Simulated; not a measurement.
# V7Ga3, PBE: a self-consistent calculation at fixed positions

Program: an electronic-structure code (development build), plane waves with its own PAW datasets. The cell is a known structure type with other elements put in, at an estimated volume. It was generated, and needn't be a real material.

## Input

Lengths are in Å, energies in eV and positions fractional. Keys for the starting density, mixing and convergence are left out.

```yaml
crystal:
  lattice:
    - [0.0, 3.166339, 0.0]
    - [5.123193, -1.58317, 0.0]
    - [0.064211, 0.0, -8.361001]
  atoms:
    - { symbol: V, position: [0.63, 0.26, 0.9] }
    - { symbol: V, position: [0.37, 0.74, 0.1] }
    - { symbol: Ga, position: [0.0, 0.0, 0.0] }
    - { symbol: V, position: [0.5, 0.0, 0.5] }
    - { symbol: Ga, position: [0.29, 0.58, 0.86] }
    - { symbol: Ga, position: [0.71, 0.42, 0.14] }
    - { symbol: V, position: [0.8, 0.6, 0.39] }
    - { symbol: V, position: [0.2, 0.4, 0.61] }
    - { symbol: V, position: [0.92, 0.84, 0.76] }
    - { symbol: V, position: [0.08, 0.16, 0.24] }
kpoints:
  mp_grid: { grid: [6, 4, 2], shift: [0.5, 0.5, 0.5] }
magnetization:
  spin_polarized: false
scf:
  occupations: { method: fermi_dirac }
  lower_state_search: "off"
hamiltonian:
  pseudopotentials: { kind: paw }
  xc: pbe
basis:
  ecutwfc: 420
```

## Result

- Free energy: -31726.2309 eV per cell, -3172.6231 eV per atom (its zero depends on the PAW datasets)
- Energy extrapolated to zero smearing: -31726.0513 eV per cell
- Valence electrons: 130
- k-points at the start of the run: 24
- Spin: not polarised

Electrons near each atom are the smooth valence density's integral over a sphere (radii in Å: V 1.40, Ga 1.40). The spheres may overlap, only waves up to 11 Å⁻¹ are summed, and the values aren't ionic charges.

| Atom | Electrons |
|---|---|
| V 1 | 12.96 |
| V 2 | 12.96 |
| Ga 3 | 13.63 |
| V 4 | 12.00 |
| Ga 5 | 13.40 |
| Ga 6 | 13.40 |
| V 7 | 12.18 |
| V 8 | 12.18 |
| V 9 | 12.63 |
| V 10 | 12.63 |

Long-wave Fourier components of the smooth valence density, as its integral over the cell times exp(-iG·r), in electrons:

| h k l | d, Å | Re | Im |
|---|---|---|---|
| 0 0 1 | 8.361 | 18.3 | 0.00 |
| 0 1 0 | 5.123 | -4.89 | 0.00 |
| 0 1 1 | 4.383 | -4.55 | 0.00 |
| 0 1 -1 | 4.353 | 6.51 | 0.00 |
| 0 0 2 | 4.181 | 6.66 | 0.00 |
| 0 1 2 | 3.251 | 4.87 | 0.00 |
| 0 1 -2 | 3.227 | 13.1 | 0.00 |
| 1 0 0 | 3.025 | 4.63 | 0.00 |
| 1 -1 0 | 3.025 | 4.63 | 0.00 |
| 1 -1 -1 | 2.847 | 10.4 | 0.00 |
| 1 0 1 | 2.847 | 10.4 | 0.00 |
| 1 0 -1 | 2.843 | -6.09 | 0.00 |
| 1 -1 1 | 2.843 | -6.09 | 0.00 |
| 0 0 3 | 2.787 | -14.8 | 0.00 |

This state isn't known to be the ground state.
